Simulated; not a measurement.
# Cl8K2Au2, a composed functional: a self-consistent calculation at fixed positions

Program: an electronic-structure code (development build), plane waves with its own PAW datasets. The cell is a slab in vacuum. It was generated, and needn't be a real material.

## Input

Lengths are in Å, energies in eV and positions fractional. Keys for the starting density, mixing and convergence are left out.

```yaml
crystal:
  lattice:
    - [9.434846, 0.0, 0.0]
    - [1.291924, -6.619759, 0.0]
    - [0.0, 0.0, 21.53719747]
  atoms:
    - { symbol: Cl, position: [0.19017, 0.698731, 0.60144519] }
    - { symbol: Cl, position: [0.362834, 0.852329, 0.45943283] }
    - { symbol: Cl, position: [0.844947, 0.860122, 0.45598011] }
    - { symbol: Cl, position: [0.688729, 0.698105, 0.57376927] }
    - { symbol: K, position: [0.754493, 0.412538, 0.44888125] }
    - { symbol: K, position: [0.296256, 0.216985, 0.58851208] }
    - { symbol: Cl, position: [0.977493, 0.09182, 0.56058507] }
    - { symbol: Cl, position: [0.599158, 0.314733, 0.60533398] }
    - { symbol: Cl, position: [0.109081, 0.445086, 0.48031092] }
    - { symbol: Cl, position: [0.457164, 0.227507, 0.45054888] }
    - { symbol: Au, position: [0.042234, 0.751842, 0.5113446] }
    - { symbol: Au, position: [0.501276, 0.955908, 0.39466602] }
kpoints:
  mp_grid: { grid: [2, 3, 1], shift: [0.0, 0.5, 0.0] }
magnetization:
  spin_polarized: false
scf:
  occupations: { method: fermi_dirac }
  lower_state_search: "off"
hamiltonian:
  pseudopotentials: { kind: paw }
  xc: { exchange: rpw86, correlation: pbe }
efield:
  axis: 3
  dipole_correction: true
  amplitude: -0.248
basis:
  ecutwfc: 420
```

## Result

- Free energy: -38334.4295 eV per cell, -3194.5358 eV per atom (its zero depends on the PAW datasets)
- Energy extrapolated to zero smearing: -38334.2922 eV per cell
- Valence electrons: 112
- k-points at the start of the run: 4
- Spin: not polarised

Electrons near each atom are the smooth valence density's integral over a sphere (radii in Å: Cl 1.28, K 1.40, Au 1.40). The spheres may overlap, only waves up to 11 Å⁻¹ are summed, and the values aren't ionic charges.

| Atom | Electrons |
|---|---|
| Cl 1 | 6.17 |
| Cl 2 | 6.34 |
| Cl 3 | 6.28 |
| Cl 4 | 5.97 |
| K 5 | 7.78 |
| K 6 | 7.80 |
| Cl 7 | 6.12 |
| Cl 8 | 5.99 |
| Cl 9 | 6.35 |
| Cl 10 | 6.31 |
| Au 11 | 18.02 |
| Au 12 | 18.01 |

Long-wave Fourier components of the smooth valence density, as its integral over the cell times exp(-iG·r), in electrons:

| h k l | d, Å | Re | Im |
|---|---|---|---|
| 0 0 1 | 21.537 | -99.9 | -0.62 |
| 0 0 2 | 10.769 | 68.7 | 1.73 |
| 1 0 0 | 9.260 | -3.44 | -4.83 |
| 1 0 1 | 8.507 | 2.88 | 15.8 |
| 1 0 -1 | 8.507 | -5.42 | -7.19 |
| 0 0 3 | 7.179 | -30.9 | -3.41 |
| 1 0 2 | 7.021 | 5.96 | -21.9 |
| 1 0 -2 | 7.021 | 19.9 | 15.7 |
| 0 1 0 | 6.620 | 12.9 | 14.3 |
| 0 1 1 | 6.328 | -6.69 | -24.2 |
| 0 1 -1 | 6.328 | -13.3 | -3.86 |
| 1 1 0 | 5.952 | -12.7 | 13.6 |
| 1 1 1 | 5.737 | 4.59 | -1.05 |
| 1 1 -1 | 5.737 | 15.7 | -25.7 |

This state isn't known to be the ground state.
